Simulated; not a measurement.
# Sn5Hf5Pd5, PBE: a self-consistent calculation at fixed positions

Program: an electronic-structure code (development build), plane waves with its own PAW datasets. The cell is a slab in vacuum. It was generated, and needn't be a real material.

## Input

Lengths are in Å, energies in eV and positions fractional. Keys for the starting density, mixing and convergence are left out.

```yaml
crystal:
  lattice:
    - [4.424619, 0.0, 0.0]
    - [2.195396, 3.824852, 0.0]
    - [0.0, 0.0, 27.518959]
  atoms:
    - { symbol: Sn, position: [0.605976, 0.628946, 0.053275] }
    - { symbol: Sn, position: [0.947148, 0.993317, 0.18091] }
    - { symbol: Sn, position: [0.304333, 0.283075, 0.311289] }
    - { symbol: Sn, position: [0.62962, 0.616584, 0.449935] }
    - { symbol: Sn, position: [0.950173, 0.961435, 0.574572] }
    - { symbol: Hf, position: [0.283473, 0.292305, 0.115917] }
    - { symbol: Hf, position: [0.627834, 0.615497, 0.247568] }
    - { symbol: Hf, position: [0.95768, 0.960378, 0.378949] }
    - { symbol: Hf, position: [0.308309, 0.28128, 0.514353] }
    - { symbol: Hf, position: [0.624871, 0.634208, 0.636723] }
    - { symbol: Pd, position: [0.326726, 0.269474, 0.020909] }
    - { symbol: Pd, position: [0.625683, 0.692686, 0.152823] }
    - { symbol: Pd, position: [0.92316, 0.966156, 0.279699] }
    - { symbol: Pd, position: [0.260373, 0.281748, 0.411939] }
    - { symbol: Pd, position: [0.63123, 0.583585, 0.542477] }
kpoints:
  mp_grid: { grid: [5, 5, 1], shift: [0.0, 0.0, 0.0] }
magnetization:
  spin_polarized: false
scf:
  occupations: { method: fermi_dirac }
  lower_state_search: "off"
hamiltonian:
  pseudopotentials: { kind: paw }
  xc: pbe
basis:
  ecutwfc: 420
```

## Result

- Free energy: -143595.6520 eV per cell, -9573.0435 eV per atom (its zero depends on the PAW datasets)
- Energy extrapolated to zero smearing: -143595.5414 eV per cell
- Valence electrons: 290
- k-points at the start of the run: 13
- Spin: not polarised

Electrons near each atom are the smooth valence density's integral over a sphere (radii in Å: Sn 1.40, Hf 1.40, Pd 1.40). The spheres may overlap, only waves up to 11 Å⁻¹ are summed, and the values aren't ionic charges.

| Atom | Electrons |
|---|---|
| Sn 1 | 12.37 |
| Sn 2 | 12.56 |
| Sn 3 | 12.52 |
| Sn 4 | 12.51 |
| Sn 5 | 12.53 |
| Hf 6 | 24.03 |
| Hf 7 | 24.03 |
| Hf 8 | 23.94 |
| Hf 9 | 24.05 |
| Hf 10 | 23.70 |
| Pd 11 | 17.29 |
| Pd 12 | 17.78 |
| Pd 13 | 17.73 |
| Pd 14 | 17.63 |
| Pd 15 | 17.87 |

Long-wave Fourier components of the smooth valence density, as its integral over the cell times exp(-iG·r), in electrons:

| h k l | d, Å | Re | Im |
|---|---|---|---|
| 0 0 1 | 27.519 | -61.3 | -106 |
| 0 0 2 | 13.759 | 28.8 | -50.5 |
| 0 0 3 | 9.173 | -7.70 | 4.37 |
| 0 0 4 | 6.880 | -10.4 | -25.5 |
| 0 0 5 | 5.504 | 6.47 | -6.74 |
| 0 0 6 | 4.587 | -4.12 | -2.36 |
| 0 0 7 | 3.931 | 18.9 | 35.0 |
| 1 0 0 | 3.837 | -32.9 | 5.95 |
| 0 1 0 | 3.825 | -22.1 | -3.54 |
| 1 1 0 | 3.823 | -23.8 | -21.3 |
| 1 0 1 | 3.801 | -13.1 | -22.6 |
| 1 0 -1 | 3.801 | -5.45 | -3.67 |
| 0 1 1 | 3.788 | -9.79 | -21.4 |
| 0 1 -1 | 3.788 | 6.23 | 6.61 |

This state isn't known to be the ground state.
